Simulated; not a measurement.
# Ru4Zr4, PBE: a self-consistent calculation at fixed positions

Program: an electronic-structure code (development build), plane waves with its own PAW datasets. The cell is strained, with displaced atoms. It was generated, and needn't be a real material.

## Input

Lengths are in Å, energies in eV and positions fractional. Keys for the starting density, mixing and convergence are left out.

```yaml
crystal:
  lattice:
    - [6.408455, 3.130311, 0.037035]
    - [0.0076, 6.245423, 0.030931]
    - [0.010785, 0.015466, 3.151783]
  atoms:
    - { symbol: Ru, position: [0.996019, 0.007138, 0.966091] }
    - { symbol: Ru, position: [0.983844, 0.489994, 0.00284] }
    - { symbol: Ru, position: [0.475564, 0.264449, 0.989648] }
    - { symbol: Ru, position: [0.462765, 0.793155, 0.992292] }
    - { symbol: Zr, position: [0.234921, 0.104708, 0.462376] }
    - { symbol: Zr, position: [0.223765, 0.633629, 0.44425] }
    - { symbol: Zr, position: [0.765556, 0.374443, 0.475734] }
    - { symbol: Zr, position: [0.745554, 0.875333, 0.464869] }
kpoints:
  mp_grid: { grid: [3, 3, 6], shift: [0.0, 0.0, 0.5] }
magnetization:
  spin_polarized: false
scf:
  occupations: { method: fermi_dirac }
  lower_state_search: "off"
hamiltonian:
  pseudopotentials: { kind: paw }
  xc: pbe
basis:
  ecutwfc: 420
```

## Result

- Free energy: -40252.7840 eV per cell, -5031.5980 eV per atom (its zero depends on the PAW datasets)
- Energy extrapolated to zero smearing: -40252.7355 eV per cell
- Valence electrons: 112
- k-points at the start of the run: 27
- Spin: not polarised

Electrons near each atom are the smooth valence density's integral over a sphere (radii in Å: Ru 1.40, Zr 1.40). The spheres may overlap, only waves up to 11 Å⁻¹ are summed, and the values aren't ionic charges.

| Atom | Electrons |
|---|---|
| Ru 1 | 15.62 |
| Ru 2 | 15.58 |
| Ru 3 | 15.29 |
| Ru 4 | 15.51 |
| Zr 5 | 10.75 |
| Zr 6 | 10.45 |
| Zr 7 | 10.47 |
| Zr 8 | 10.36 |

Long-wave Fourier components of the smooth valence density, as its integral over the cell times exp(-iG·r), in electrons:

| h k l | d, Å | Re | Im |
|---|---|---|---|
| 1 0 0 | 6.404 | 3.75 | -3.58 |
| 1 1 0 | 5.619 | -1.18 | -3.96 |
| 0 1 0 | 5.608 | 3.69 | -0.72 |
| 2 1 0 | 3.529 | 1.57 | -4.40 |
| 1 -1 0 | 3.521 | -4.48 | -1.45 |
| 2 0 0 | 3.202 | 14.2 | 8.01 |
| 0 0 1 | 3.152 | 15.8 | -2.93 |
| 1 2 0 | 3.123 | 14.9 | -3.83 |
| 1 0 1 | 2.835 | -2.56 | -2.42 |
| 1 0 -1 | 2.820 | -0.62 | -2.95 |
| 2 2 0 | 2.809 | -4.72 | 1.63 |
| 0 2 0 | 2.804 | 2.18 | 6.86 |
| 1 1 1 | 2.763 | -0.50 | 1.18 |
| 0 1 1 | 2.754 | 1.73 | 0.43 |

This state isn't known to be the ground state.
